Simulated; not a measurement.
# Fe2Au4S8, r2SCAN: a self-consistent calculation at fixed positions

Program: an electronic-structure code (development build), plane waves with its own PAW datasets. The cell is a known structure type with other elements put in, at an estimated volume. It was generated, and needn't be a real material.

## Input

Lengths are in Å, energies in eV and positions fractional. Keys for the starting density, mixing and convergence are left out.

```yaml
crystal:
  lattice:
    - [0.0, 5.152329, 5.152329]
    - [5.152329, 0.0, 5.152329]
    - [5.152329, 5.152329, 0.0]
  atoms:
    - { symbol: Fe, position: [0.0, 0.0, 0.0] }
    - { symbol: Fe, position: [0.25, 0.25, 0.25] }
    - { symbol: Au, position: [0.625, 0.625, 0.625] }
    - { symbol: Au, position: [0.125, 0.625, 0.625] }
    - { symbol: Au, position: [0.625, 0.625, 0.125] }
    - { symbol: Au, position: [0.625, 0.125, 0.625] }
    - { symbol: S, position: [0.383, 0.383, 0.383] }
    - { symbol: S, position: [0.399, 0.867, 0.867] }
    - { symbol: S, position: [0.383, 0.383, 0.851] }
    - { symbol: S, position: [0.867, 0.399, 0.867] }
    - { symbol: S, position: [0.851, 0.383, 0.383] }
    - { symbol: S, position: [0.867, 0.867, 0.867] }
    - { symbol: S, position: [0.383, 0.851, 0.383] }
    - { symbol: S, position: [0.867, 0.867, 0.399] }
kpoints:
  mp_grid: { grid: [3, 3, 3], shift: [0.0, 0.0, 0.0] }
magnetization:
  spin_polarized: false
scf:
  occupations: { method: fermi_dirac }
  lower_state_search: "off"
hamiltonian:
  pseudopotentials: { kind: paw }
  xc: r2scan
basis:
  ecutwfc: 500
```

## Result

- Free energy: -68869.0246 eV per cell, -4919.2160 eV per atom (its zero depends on the PAW datasets)
- Energy extrapolated to zero smearing: -68868.8432 eV per cell
- Valence electrons: 156
- k-points at the start of the run: 4
- Spin: not polarised

Electrons near each atom are the smooth valence density's integral over a sphere (radii in Å: Fe 1.40, Au 1.40, S 1.32). The spheres may overlap, only waves up to 11 Å⁻¹ are summed, and the values aren't ionic charges.

| Atom | Electrons |
|---|---|
| Fe 1 | 15.43 |
| Fe 2 | 15.43 |
| Au 3 | 17.99 |
| Au 4 | 17.99 |
| Au 5 | 17.99 |
| Au 6 | 17.99 |
| S 7 | 5.34 |
| S 8 | 5.34 |
| S 9 | 5.34 |
| S 10 | 5.34 |
| S 11 | 5.34 |
| S 12 | 5.34 |
| S 13 | 5.34 |
| S 14 | 5.34 |

Long-wave Fourier components of the smooth valence density, as its integral over the cell times exp(-iG·r), in electrons:

| h k l | d, Å | Re | Im |
|---|---|---|---|
| 0 0 1 | 5.949 | -11.0 | 11.0 |
| 0 1 0 | 5.949 | -11.0 | 11.0 |
| 1 0 0 | 5.949 | -11.0 | 11.0 |
| 1 1 1 | 5.949 | -11.0 | -11.0 |
| 0 1 -1 | 3.643 | 25.2 | 0.00 |
| 1 0 -1 | 3.643 | 25.2 | 0.00 |
| 1 1 2 | 3.643 | 25.2 | 0.00 |
| 1 2 1 | 3.643 | 25.2 | 0.00 |
| 1 -1 0 | 3.643 | 25.2 | 0.00 |
| 2 1 1 | 3.643 | 25.2 | 0.00 |
| 0 1 2 | 3.107 | 28.2 | 28.2 |
| 0 2 1 | 3.107 | 28.2 | 28.2 |
| 1 0 2 | 3.107 | 28.2 | 28.2 |
| 1 1 -1 | 3.107 | 28.2 | -28.2 |

This state isn't known to be the ground state.
